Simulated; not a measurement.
# Rh3CeB, PBE +U: a self-consistent calculation at fixed positions

Program: an electronic-structure code (development build), plane waves with its own PAW datasets. The cell matches entry 1511032 of the Crystallography Open Database, at 1.036 times its volume per atom.

## Input

Lengths are in Å, energies in eV and positions fractional. Keys for the starting density, mixing and convergence are left out.

```yaml
crystal:
  lattice:
    - [4.22517163, 0.0, 0.0]
    - [0.0, 4.22517163, 0.0]
    - [0.0, 0.0, 4.22517163]
  atoms:
    - { symbol: Rh, position: [0.0, 0.5, 0.5], spin: 1.0 }
    - { symbol: Rh, position: [0.5, 0.0, 0.5], spin: -1.0 }
    - { symbol: Rh, position: [0.5, 0.5, 0.0], spin: 1.0 }
    - { symbol: Ce, position: [0.0, 0.0, 0.0], spin: -1.0 }
    - { symbol: B, position: [0.5, 0.5, 0.5] }
kpoints:
  mp_grid: { grid: [4, 4, 4], shift: [0.5, 0.5, 0.5] }
magnetization:
  spin_polarized: true
scf:
  occupations: { method: fermi_dirac }
hamiltonian:
  pseudopotentials: { kind: paw }
  xc: pbe
  hubbard:
    projectors: all-electron-ortho-atomic
    sites: [{ species: Ce, l: f, u_eff: 5.49 }]
basis:
  ecutwfc: 420
```

## Result

- Free energy: -25942.7081 eV per cell, -5188.5416 eV per atom (its zero depends on the PAW datasets)
- Energy extrapolated to zero smearing: -25942.6624 eV per cell
- Valence electrons: 66
- k-points at the start of the run: 6
- Spin: collinear
- Total spin moment of the cell: about -0.9 μB

Electrons near each atom are the smooth valence density's integral over a sphere (radii in Å: Rh 1.40, Ce 1.40, B 1.15). The spheres may overlap, only waves up to 11 Å⁻¹ are summed, and the values aren't ionic charges. The spin moments are the program's own, from other spheres that don't overlap.

| Atom | Electrons | Spin moment, μB |
|---|---|---|
| Rh 1 | 16.47 | 0.03 |
| Rh 2 | 16.47 | 0.01 |
| Rh 3 | 16.47 | 0.03 |
| Ce 4 | 9.49 | -0.97 |
| B 5 | 3.34 | 0.00 |

Eigenvalues of the Hubbard occupation matrices (spin up; spin down):

- Ce 4 4f: 0.01 0.01 0.01 0.01 0.01 0.01 0.01; 0.01 0.01 0.01 0.01 0.01 0.01 0.99

Long-wave Fourier components of the smooth valence density, as its integral over the cell times exp(-iG·r), in electrons:

| h k l | d, Å | Re | Im |
|---|---|---|---|
| 0 0 1 | 4.225 | -8.14 | 0.00 |
| 0 1 0 | 4.225 | -8.13 | 0.00 |
| 1 0 0 | 4.225 | -8.14 | 0.00 |
| 0 1 1 | 2.988 | -4.80 | 0.00 |
| 0 1 -1 | 2.988 | -4.80 | 0.00 |
| 1 0 1 | 2.988 | -4.81 | 0.00 |
| 1 0 -1 | 2.988 | -4.81 | 0.00 |
| 1 1 0 | 2.988 | -4.80 | 0.00 |
| 1 -1 0 | 2.988 | -4.80 | 0.00 |
| 1 1 1 | 2.439 | 28.2 | 0.00 |
| 1 1 -1 | 2.439 | 28.2 | 0.00 |
| 1 -1 1 | 2.439 | 28.2 | 0.00 |
| 1 -1 -1 | 2.439 | 28.2 | 0.00 |
| 0 0 2 | 2.113 | 24.2 | 0.00 |

This state isn't known to be the ground state. An open f shell has many self-consistent states, and a run often ends in a higher one.
